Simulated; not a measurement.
# Ni8Dy4, PBE: a self-consistent calculation at fixed positions

Program: an electronic-structure code (development build), plane waves with its own PAW datasets. The cell matches entry 1524887 of the Crystallography Open Database, at 0.997 times its volume per atom.

## Input

Lengths are in Å, energies in eV and positions fractional. Keys for the starting density, mixing and convergence are left out.

```yaml
crystal:
  lattice:
    - [3.57582711, 3.57582711, 7.15165423]
    - [-3.57582711, 3.57582711, 0.0]
    - [3.57582711, 3.57582711, 0.0]
  atoms:
    - { symbol: Ni, position: [0.125, 0.5, 0.625] }
    - { symbol: Ni, position: [0.625, 0.0, 0.625] }
    - { symbol: Ni, position: [0.375, 0.75, 0.625] }
    - { symbol: Ni, position: [0.875, 0.25, 0.625] }
    - { symbol: Ni, position: [0.125, 0.5, 0.125] }
    - { symbol: Ni, position: [0.625, 0.0, 0.125] }
    - { symbol: Ni, position: [0.375, 0.25, 0.625] }
    - { symbol: Ni, position: [0.875, 0.75, 0.625] }
    - { symbol: Dy, position: [0.0, 0.0, 0.0] }
    - { symbol: Dy, position: [0.5, 0.5, 0.0] }
    - { symbol: Dy, position: [0.25, 0.0, 0.25] }
    - { symbol: Dy, position: [0.75, 0.5, 0.25] }
kpoints:
  mp_grid: { grid: [3, 4, 4], shift: [0.5, 0.5, 0.5] }
magnetization:
  spin_polarized: true
scf:
  occupations: { method: fermi_dirac }
hamiltonian:
  pseudopotentials: { kind: paw }
  xc: pbe
basis:
  ecutwfc: 420
```

## Result

- Free energy: -89144.2583 eV per cell, -7428.6882 eV per atom (its zero depends on the PAW datasets)
- Energy extrapolated to zero smearing: -89143.8429 eV per cell
- Valence electrons: 224
- k-points at the start of the run: 24 (the crystal's symmetry wasn't imposed)
- Spin: collinear

Electrons near each atom are the smooth valence density's integral over a sphere (radii in Å: Ni 1.38, Dy 1.40). The spheres may overlap, only waves up to 11 Å⁻¹ are summed, and the values aren't ionic charges. The spin moments are the program's own, from other spheres that don't overlap.

| Atom | Electrons | Spin moment, μB |
|---|---|---|
| Ni 1 | 17.79 | 0.05 |
| Ni 2 | 17.79 | 0.05 |
| Ni 3 | 17.79 | 0.05 |
| Ni 4 | 17.79 | 0.05 |
| Ni 5 | 17.79 | 0.05 |
| Ni 6 | 17.79 | 0.05 |
| Ni 7 | 17.79 | 0.05 |
| Ni 8 | 17.79 | 0.05 |
| Dy 9 | 17.98 | 4.71 |
| Dy 10 | 17.98 | 4.71 |
| Dy 11 | 17.98 | 4.71 |
| Dy 12 | 17.98 | 4.71 |

Long-wave Fourier components of the smooth valence density, as its integral over the cell times exp(-iG·r), in electrons:

| h k l | d, Å | Re | Im |
|---|---|---|---|
| 0 0 1 | 4.129 | -13.2 | 13.2 |
| 1 1 0 | 4.129 | -13.2 | 13.2 |
| 1 -1 0 | 4.129 | -13.2 | 13.2 |
| 2 0 1 | 4.129 | -13.2 | -13.2 |
| 1 1 -1 | 2.529 | 43.8 | 0.00 |
| 1 -1 -1 | 2.529 | 43.8 | 0.00 |
| 3 1 1 | 2.529 | 43.8 | 0.00 |
| 3 -1 1 | 2.529 | 43.8 | 0.00 |
| 0 2 0 | 2.529 | 43.8 | 0.00 |
| 2 0 2 | 2.529 | 43.8 | 0.00 |
| 2 0 -1 | 2.156 | 50.1 | -50.2 |
| 3 1 0 | 2.156 | 50.1 | 50.1 |
| 3 -1 0 | 2.156 | 50.1 | 50.1 |
| 4 0 1 | 2.156 | 50.2 | -50.1 |

This state isn't known to be the ground state. An open f shell has many self-consistent states, and a run often ends in a higher one.
